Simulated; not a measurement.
# Hg4Pd4O3CrCe, r2SCAN: a self-consistent calculation at fixed positions

Program: an electronic-structure code (development build), plane waves with its own PAW datasets. The cell is a stack of two films. It was generated, and needn't be a real material.

## Input

Lengths are in Å, energies in eV and positions fractional. Keys for the starting density, mixing and convergence are left out.

```yaml
crystal:
  lattice:
    - [3.7264, -0.005492, 0.069766]
    - [-0.005922, 4.098651, 0.02265]
    - [0.248398, 0.074795, 13.963988]
  atoms:
    - { symbol: Hg, position: [0.374523, 0.660256, 0.240099] }
    - { symbol: Hg, position: [0.324319, 0.659393, 0.572034] }
    - { symbol: Pd, position: [0.876202, 0.674535, 0.077272] }
    - { symbol: Pd, position: [0.798074, 0.630843, 0.402679] }
    - { symbol: Pd, position: [0.831735, 0.139031, 0.246743] }
    - { symbol: Pd, position: [0.899036, 0.139874, 0.554568] }
    - { symbol: Hg, position: [0.410629, 0.203998, 0.080082] }
    - { symbol: Hg, position: [0.336893, 0.140577, 0.395078] }
    - { symbol: O, position: [0.841713, 0.747052, 0.745977] }
    - { symbol: O, position: [0.812352, 0.227118, 0.91344] }
    - { symbol: O, position: [0.257463, 0.240531, 0.747821] }
    - { symbol: Cr, position: [0.788989, 0.272707, 0.738122] }
    - { symbol: Ce, position: [0.297882, 0.777257, 0.89765] }
kpoints:
  mp_grid: { grid: [5, 5, 2], shift: [0.0, 0.0, 0.5] }
magnetization:
  spin_polarized: false
scf:
  occupations: { method: fermi_dirac }
  lower_state_search: standard
hamiltonian:
  pseudopotentials: { kind: paw }
  xc: r2scan
basis:
  ecutwfc: 500
```

## Result

- Free energy: -94934.1376 eV per cell, -7302.6260 eV per atom (its zero depends on the PAW datasets)
- Energy extrapolated to zero smearing: -94933.9151 eV per cell
- Valence electrons: 196
- k-points at the start of the run: 25
- Spin: not polarised

Electrons near each atom are the smooth valence density's integral over a sphere (radii in Å: Hg 1.40, Pd 1.40, O 0.95, Cr 1.40, Ce 1.40). The spheres may overlap, only waves up to 11 Å⁻¹ are summed, and the values aren't ionic charges.

| Atom | Electrons |
|---|---|
| Hg 1 | 18.76 |
| Hg 2 | 18.64 |
| Pd 3 | 17.33 |
| Pd 4 | 17.33 |
| Pd 5 | 17.37 |
| Pd 6 | 17.34 |
| Hg 7 | 18.74 |
| Hg 8 | 18.77 |
| O 9 | 5.59 |
| O 10 | 5.53 |
| O 11 | 5.70 |
| Cr 12 | 13.94 |
| Ce 13 | 9.13 |

Long-wave Fourier components of the smooth valence density, as its integral over the cell times exp(-iG·r), in electrons:

| h k l | d, Å | Re | Im |
|---|---|---|---|
| 0 0 1 | 13.956 | -16.8 | -26.9 |
| 0 0 2 | 6.978 | 0.04 | -11.5 |
| 0 0 3 | 4.652 | -1.76 | -10.3 |
| 0 1 0 | 4.098 | 0.26 | -8.68 |
| 0 1 1 | 3.944 | 5.63 | -1.28 |
| 0 1 -1 | 3.921 | -8.34 | 1.17 |
| 1 0 0 | 3.725 | -0.36 | 6.80 |
| 1 0 1 | 3.632 | -7.69 | 16.1 |
| 1 0 -1 | 3.566 | -0.99 | -9.67 |
| 0 1 2 | 3.551 | 1.90 | 11.8 |
| 0 1 -2 | 3.517 | -0.65 | 2.02 |
| 0 0 4 | 3.489 | 4.75 | -20.7 |
| 1 0 2 | 3.337 | -0.52 | -11.0 |
| 1 0 -2 | 3.237 | 3.62 | -6.70 |

This state isn't known to be the ground state.
